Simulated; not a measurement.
# B2Rh3Ce, PBE: a self-consistent calculation at fixed positions

Program: an electronic-structure code (development build), plane waves with its own PAW datasets. The cell matches entry 1510972 of the Crystallography Open Database, at 0.965 times its volume per atom.

## Input

Lengths are in Å, energies in eV and positions fractional. Keys for the starting density, mixing and convergence are left out.

```yaml
crystal:
  lattice:
    - [5.43382436, 0.0, 0.0]
    - [-2.71691218, 4.70582629, 0.0]
    - [0.0, 0.0, 3.04843575]
  atoms:
    - { symbol: B, position: [0.3333, 0.6667, 0.0] }
    - { symbol: B, position: [0.6666, 0.3333, 0.0] }
    - { symbol: Rh, position: [0.5, 0.0, 0.5] }
    - { symbol: Rh, position: [0.5, 0.5, 0.5] }
    - { symbol: Rh, position: [0.0, 0.5, 0.5] }
    - { symbol: Ce, position: [0.0, 0.0, 0.0] }
kpoints:
  mp_grid: { grid: [4, 4, 6], shift: [0.0, 0.0, 0.0] }
magnetization:
  spin_polarized: true
scf:
  occupations: { method: cold, width: 0.0113 }
hamiltonian:
  pseudopotentials: { kind: paw }
  xc: pbe
basis:
  ecutwfc: 420
```

## Result

- Free energy: -26100.2056 eV per cell, -4350.0343 eV per atom (its zero depends on the PAW datasets)
- Energy extrapolated to zero smearing: -26100.2056 eV per cell
- Valence electrons: 69
- k-points at the start of the run: 28
- Spin: collinear
- Total spin moment of the cell: about 0.5 μB

Electrons near each atom are the smooth valence density's integral over a sphere (radii in Å: B 1.15, Rh 1.40, Ce 1.40). The spheres may overlap, only waves up to 11 Å⁻¹ are summed, and the values aren't ionic charges. The spin moments are the program's own, from other spheres that don't overlap.

| Atom | Electrons | Spin moment, μB |
|---|---|---|
| B 1 | 3.09 | -0.01 |
| B 2 | 3.09 | -0.01 |
| Rh 3 | 16.71 | -0.02 |
| Rh 4 | 16.71 | -0.02 |
| Rh 5 | 16.71 | -0.02 |
| Ce 6 | 9.50 | 0.49 |

Long-wave Fourier components of the smooth valence density, as its integral over the cell times exp(-iG·r), in electrons:

| h k l | d, Å | Re | Im |
|---|---|---|---|
| 1 0 0 | 4.706 | -8.21 | 0.00 |
| 1 -1 0 | 4.706 | -8.21 | 0.00 |
| 0 1 0 | 4.706 | -8.21 | 0.00 |
| 0 0 1 | 3.048 | -25.0 | 0.00 |
| 2 -1 0 | 2.717 | -3.88 | 0.00 |
| 1 1 0 | 2.717 | -3.88 | 0.00 |
| 1 -2 0 | 2.717 | -3.88 | 0.00 |
| 1 0 1 | 2.558 | 11.4 | 0.00 |
| 1 0 -1 | 2.558 | 11.4 | 0.00 |
| 1 -1 1 | 2.558 | 11.4 | 0.00 |
| 1 -1 -1 | 2.558 | 11.4 | 0.00 |
| 0 1 1 | 2.558 | 11.4 | 0.00 |
| 0 1 -1 | 2.558 | 11.4 | 0.00 |
| 2 0 0 | 2.353 | 26.8 | 0.00 |

This state isn't known to be the ground state. An open f shell has many self-consistent states, and a run often ends in a higher one.
